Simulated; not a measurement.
# TePb, r2SCAN: a self-consistent calculation at fixed positions

Program: an electronic-structure code (development build), plane waves with its own PAW datasets. The cell is a slab in vacuum. It was generated, and needn't be a real material.

## Input

Lengths are in Å, energies in eV and positions fractional. Keys for the starting density, mixing and convergence are left out.

```yaml
crystal:
  lattice:
    - [4.576694, 0.0, 0.0]
    - [0.070526, 6.478093, 0.0]
    - [0.0, 0.0, 15.232996]
  atoms:
    - { symbol: Te, position: [0.779507, 0.756536, 0.077664] }
    - { symbol: Pb, position: [0.783546, 0.238589, 0.063005] }
kpoints:
  mp_grid: { grid: [4, 3, 1], shift: [0.5, 0.0, 0.0] }
magnetization:
  spin_polarized: false
scf:
  occupations: { method: fermi_dirac }
  lower_state_search: "off"
hamiltonian:
  pseudopotentials: { kind: paw }
  xc: r2scan
basis:
  ecutwfc: 500
```

## Result

- Free energy: -18913.9655 eV per cell, -9456.9828 eV per atom (its zero depends on the PAW datasets)
- Energy extrapolated to zero smearing: -18913.9201 eV per cell
- Valence electrons: 30
- k-points at the start of the run: 6
- Spin: not polarised

Electrons near each atom are the smooth valence density's integral over a sphere (radii in Å: Te 1.40, Pb 1.40). The spheres may overlap, only waves up to 11 Å⁻¹ are summed, and the values aren't ionic charges.

| Atom | Electrons |
|---|---|
| Te 1 | 13.95 |
| Pb 2 | 11.78 |

Long-wave Fourier components of the smooth valence density, as its integral over the cell times exp(-iG·r), in electrons:

| h k l | d, Å | Re | Im |
|---|---|---|---|
| 0 0 1 | 15.233 | 26.3 | -12.6 |
| 0 0 2 | 7.617 | 16.8 | -20.9 |
| 0 1 0 | 6.478 | 1.46 | 2.64 |
| 0 1 1 | 5.961 | 3.40 | 1.21 |
| 0 1 -1 | 5.961 | -0.84 | 2.41 |
| 0 0 3 | 5.078 | 5.46 | -23.0 |
| 0 1 2 | 4.935 | 3.96 | -1.18 |
| 0 1 -2 | 4.935 | -2.30 | 0.81 |
| 1 0 0 | 4.576 | 4.43 | 22.2 |
| 1 0 1 | 4.383 | 13.3 | 17.7 |
| 1 0 -1 | 4.383 | -5.46 | 21.4 |
| 0 1 3 | 3.996 | 2.95 | -3.39 |
| 0 1 -3 | 3.996 | -2.36 | -1.19 |
| 1 0 2 | 3.923 | 18.3 | 9.59 |

This state isn't known to be the ground state.
